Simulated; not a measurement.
# H4S4Pb4Br4, PBE: a self-consistent calculation at fixed positions

Program: an electronic-structure code (development build), plane waves with its own PAW datasets. The cell is a known structure type with other elements put in, then strained and with its atoms displaced. It was generated, and needn't be a real material.

## Input

Lengths are in Å, energies in eV and positions fractional. Keys for the starting density, mixing and convergence are left out.

```yaml
crystal:
  lattice:
    - [7.761633, -0.067809, 0.080983]
    - [-0.037508, 4.32637, 0.024897]
    - [0.109806, 0.061029, 10.466753]
  atoms:
    - { symbol: H, position: [0.305047, 0.247266, 0.388337] }
    - { symbol: H, position: [0.19092, 0.769671, 0.888369] }
    - { symbol: H, position: [0.808336, 0.244842, 0.112317] }
    - { symbol: H, position: [0.680869, 0.757512, 0.619385] }
    - { symbol: S, position: [0.38335, 0.277101, 0.459226] }
    - { symbol: S, position: [0.124821, 0.757128, 0.958625] }
    - { symbol: S, position: [0.871201, 0.275586, 0.03111] }
    - { symbol: S, position: [0.609118, 0.75148, 0.545928] }
    - { symbol: Pb, position: [0.18134, 0.240148, 0.085864] }
    - { symbol: Pb, position: [0.285485, 0.753628, 0.5923] }
    - { symbol: Pb, position: [0.691413, 0.218555, 0.410824] }
    - { symbol: Pb, position: [0.819611, 0.759759, 0.923525] }
    - { symbol: Br, position: [0.054698, 0.730333, 0.307252] }
    - { symbol: Br, position: [0.439514, 0.231354, 0.820937] }
    - { symbol: Br, position: [0.556892, 0.742659, 0.17747] }
    - { symbol: Br, position: [0.939952, 0.27576, 0.683366] }
kpoints:
  mp_grid: { grid: [3, 4, 2], shift: [0.0, 0.5, 0.5] }
magnetization:
  spin_polarized: false
scf:
  occupations: { method: fermi_dirac }
  lower_state_search: "off"
hamiltonian:
  pseudopotentials: { kind: paw }
  xc: pbe
basis:
  ecutwfc: 420
```

## Result

- Free energy: -62415.1887 eV per cell, -3900.9493 eV per atom (its zero depends on the PAW datasets)
- Energy extrapolated to zero smearing: -62415.1887 eV per cell
- Valence electrons: 112
- k-points at the start of the run: 12
- Spin: not polarised

Electrons near each atom are the smooth valence density's integral over a sphere (radii in Å: H 0.66, S 1.32, Pb 1.40, Br 1.40). The spheres may overlap, only waves up to 11 Å⁻¹ are summed, and the values aren't ionic charges.

| Atom | Electrons |
|---|---|
| H 1 | 1.24 |
| H 2 | 1.38 |
| H 3 | 1.24 |
| H 4 | 1.27 |
| S 5 | 6.06 |
| S 6 | 6.20 |
| S 7 | 6.17 |
| S 8 | 6.06 |
| Pb 9 | 12.04 |
| Pb 10 | 11.95 |
| Pb 11 | 12.02 |
| Pb 12 | 12.17 |
| Br 13 | 6.03 |
| Br 14 | 6.02 |
| Br 15 | 6.03 |
| Br 16 | 6.03 |

Long-wave Fourier components of the smooth valence density, as its integral over the cell times exp(-iG·r), in electrons:

| h k l | d, Å | Re | Im |
|---|---|---|---|
| 0 0 1 | 10.464 | 1.70 | 0.00 |
| 1 0 0 | 7.760 | 2.56 | -0.60 |
| 1 0 1 | 6.297 | 21.9 | 1.18 |
| 1 0 -1 | 6.171 | 18.8 | 0.27 |
| 0 0 2 | 5.232 | 22.8 | -1.06 |
| 1 0 2 | 4.381 | -18.7 | 0.11 |
| 0 1 0 | 4.326 | 1.44 | 0.35 |
| 1 0 -2 | 4.296 | 20.4 | 2.08 |
| 0 1 1 | 4.014 | -9.24 | 0.57 |
| 0 1 -1 | 3.981 | 9.43 | 0.47 |
| 2 0 0 | 3.880 | -15.9 | -1.87 |
| 1 -1 0 | 3.807 | -2.46 | -0.16 |
| 1 1 0 | 3.750 | -0.36 | 2.12 |
| 2 0 1 | 3.663 | -15.3 | 1.21 |

This state isn't known to be the ground state.
